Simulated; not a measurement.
# Cs2Cl2Zn2Au6, PBE: a self-consistent calculation at fixed positions

Program: an electronic-structure code (development build), plane waves with its own PAW datasets. The cell is a known structure type with other elements put in, then strained and with its atoms displaced. It was generated, and needn't be a real material.

## Input

Lengths are in Å, energies in eV and positions fractional. Keys for the starting density, mixing and convergence are left out.

```yaml
crystal:
  lattice:
    - [4.037294, -0.003725, -0.08471]
    - [2.025747, -7.226698, 0.010181]
    - [0.224526, 0.073066, -10.544417]
  atoms:
    - { symbol: Cs, position: [0.797611, 0.517468, 0.747974] }
    - { symbol: Cs, position: [0.271752, 0.480548, 0.249876] }
    - { symbol: Cl, position: [0.98442, 0.019325, 0.007922] }
    - { symbol: Cl, position: [0.015417, 0.025503, 0.4994] }
    - { symbol: Zn, position: [0.443753, 0.089383, 0.751382] }
    - { symbol: Zn, position: [0.499841, 0.924159, 0.250898] }
    - { symbol: Au, position: [0.364297, 0.270339, 0.94093] }
    - { symbol: Au, position: [0.665071, 0.759132, 0.436898] }
    - { symbol: Au, position: [0.643952, 0.769342, 0.055444] }
    - { symbol: Au, position: [0.366478, 0.263737, 0.561771] }
    - { symbol: Au, position: [0.071795, 0.875014, 0.754557] }
    - { symbol: Au, position: [0.986017, 0.09695, 0.239617] }
kpoints:
  mp_grid: { grid: [5, 3, 2], shift: [0.5, 0.0, 0.5] }
magnetization:
  spin_polarized: false
scf:
  occupations: { method: gaussian, width: 0.1168 }
  lower_state_search: "off"
hamiltonian:
  pseudopotentials: { kind: paw }
  xc: pbe
basis:
  ecutwfc: 420
```

## Result

- Free energy: -99029.9308 eV per cell, -8252.4942 eV per atom (its zero depends on the PAW datasets)
- Energy extrapolated to zero smearing: -99029.9052 eV per cell
- Valence electrons: 170
- k-points at the start of the run: 15
- Spin: not polarised

Electrons near each atom are the smooth valence density's integral over a sphere (radii in Å: Cs 1.40, Cl 1.28, Zn 1.40, Au 1.40). The spheres may overlap, only waves up to 11 Å⁻¹ are summed, and the values aren't ionic charges.

| Atom | Electrons |
|---|---|
| Cs 1 | 6.73 |
| Cs 2 | 6.71 |
| Cl 3 | 6.19 |
| Cl 4 | 6.14 |
| Zn 5 | 11.52 |
| Zn 6 | 12.04 |
| Au 7 | 17.81 |
| Au 8 | 17.80 |
| Au 9 | 17.81 |
| Au 10 | 17.82 |
| Au 11 | 17.80 |
| Au 12 | 18.00 |

Long-wave Fourier components of the smooth valence density, as its integral over the cell times exp(-iG·r), in electrons:

| h k l | d, Å | Re | Im |
|---|---|---|---|
| 0 0 1 | 10.537 | 2.07 | -0.04 |
| 0 1 0 | 7.224 | 43.1 | -0.21 |
| 0 1 -1 | 5.998 | -10.7 | 5.03 |
| 0 1 1 | 5.919 | 14.1 | -5.00 |
| 0 0 2 | 5.268 | -6.80 | -0.77 |
| 0 1 -2 | 4.286 | -17.0 | -0.40 |
| 0 1 2 | 4.228 | -23.3 | -4.32 |
| 1 1 0 | 3.888 | -28.5 | 1.32 |
| 1 0 0 | 3.884 | -16.5 | -6.33 |
| 1 0 1 | 3.698 | 17.8 | -0.56 |
| 1 1 1 | 3.692 | -20.2 | 0.45 |
| 0 2 0 | 3.612 | -22.8 | 8.30 |
| 1 1 -1 | 3.605 | 23.4 | -0.06 |
| 1 0 -1 | 3.592 | -18.3 | 0.02 |

This state isn't known to be the ground state.
